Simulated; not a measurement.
# Ga2Cr4O8, PBE +U: a self-consistent calculation at fixed positions

Program: an electronic-structure code (development build), plane waves with its own PAW datasets. The cell is a known structure type with other elements put in, at an estimated volume. It was generated, and needn't be a real material.

## Input

Lengths are in Å, energies in eV and positions fractional. Keys for the starting density, mixing and convergence are left out.

```yaml
crystal:
  lattice:
    - [0.0, 4.22900108, 4.22900108]
    - [4.22900108, 0.0, 4.22900108]
    - [4.22900108, 4.22900108, 0.0]
  atoms:
    - { symbol: Ga, position: [0.125, 0.125, 0.125] }
    - { symbol: Ga, position: [0.875, 0.875, 0.875] }
    - { symbol: Cr, position: [0.5, 0.5, 0.5], spin: 3.0 }
    - { symbol: Cr, position: [0.0, 0.5, 0.5], spin: -3.0 }
    - { symbol: Cr, position: [0.5, 0.5, 0.0], spin: 3.0 }
    - { symbol: Cr, position: [0.5, 0.0, 0.5], spin: -3.0 }
    - { symbol: O, position: [0.2648, 0.2648, 0.2648] }
    - { symbol: O, position: [0.2944, 0.7352, 0.7352] }
    - { symbol: O, position: [0.2648, 0.2648, 0.7056] }
    - { symbol: O, position: [0.7352, 0.2944, 0.7352] }
    - { symbol: O, position: [0.7056, 0.2648, 0.2648] }
    - { symbol: O, position: [0.7352, 0.7352, 0.7352] }
    - { symbol: O, position: [0.2648, 0.7056, 0.2648] }
    - { symbol: O, position: [0.7352, 0.7352, 0.2944] }
kpoints:
  mp_grid: { grid: [4, 4, 4], shift: [0.0, 0.0, 0.0] }
magnetization:
  spin_polarized: true
scf:
  occupations: { method: fermi_dirac }
hamiltonian:
  pseudopotentials: { kind: paw }
  xc: pbe
  hubbard:
    projectors: all-electron-ortho-atomic
    sites: [{ species: Cr, l: d, u_eff: 2.2 }]
basis:
  ecutwfc: 420
```

## Result

- Free energy: -25615.6625 eV per cell, -1829.6902 eV per atom (its zero depends on the PAW datasets)
- Energy extrapolated to zero smearing: -25615.5805 eV per cell
- Valence electrons: 130
- k-points at the start of the run: 18
- Spin: collinear
- Total spin moment of the cell: about 0.0 μB

Electrons near each atom are the smooth valence density's integral over a sphere (radii in Å: Ga 1.40, Cr 1.40, O 0.95). The spheres may overlap, only waves up to 11 Å⁻¹ are summed, and the values aren't ionic charges. The spin moments are the program's own, from other spheres that don't overlap.

| Atom | Electrons | Spin moment, μB |
|---|---|---|
| Ga 1 | 12.21 | 0.00 |
| Ga 2 | 12.21 | 0.00 |
| Cr 3 | 14.07 | 2.49 |
| Cr 4 | 14.06 | -2.49 |
| Cr 5 | 14.07 | 2.49 |
| Cr 6 | 14.06 | -2.49 |
| O 7 | 5.75 | 0.00 |
| O 8 | 5.75 | 0.00 |
| O 9 | 5.75 | 0.00 |
| O 10 | 5.75 | 0.00 |
| O 11 | 5.75 | 0.00 |
| O 12 | 5.75 | 0.00 |
| O 13 | 5.75 | 0.00 |
| O 14 | 5.75 | 0.00 |

Long-wave Fourier components of the smooth valence density, as its integral over the cell times exp(-iG·r), in electrons:

| h k l | d, Å | Re | Im |
|---|---|---|---|
| 0 0 1 | 4.883 | -13.8 | 0.00 |
| 0 1 0 | 4.883 | -13.8 | 0.00 |
| 1 0 0 | 4.883 | -13.8 | 0.00 |
| 1 1 1 | 4.883 | 13.8 | 0.00 |
| 0 1 -1 | 2.990 | 19.1 | 0.00 |
| 1 0 -1 | 2.990 | 19.1 | 0.00 |
| 1 1 2 | 2.990 | -19.2 | 0.00 |
| 1 2 1 | 2.990 | -19.1 | 0.00 |
| 1 -1 0 | 2.990 | 19.2 | 0.00 |
| 2 1 1 | 2.990 | -19.1 | 0.00 |
| 0 1 2 | 2.550 | -26.7 | 0.00 |
| 0 2 1 | 2.550 | -26.7 | 0.00 |
| 1 0 2 | 2.550 | -26.7 | 0.00 |
| 1 1 -1 | 2.550 | 26.8 | 0.00 |

This state isn't known to be the ground state.
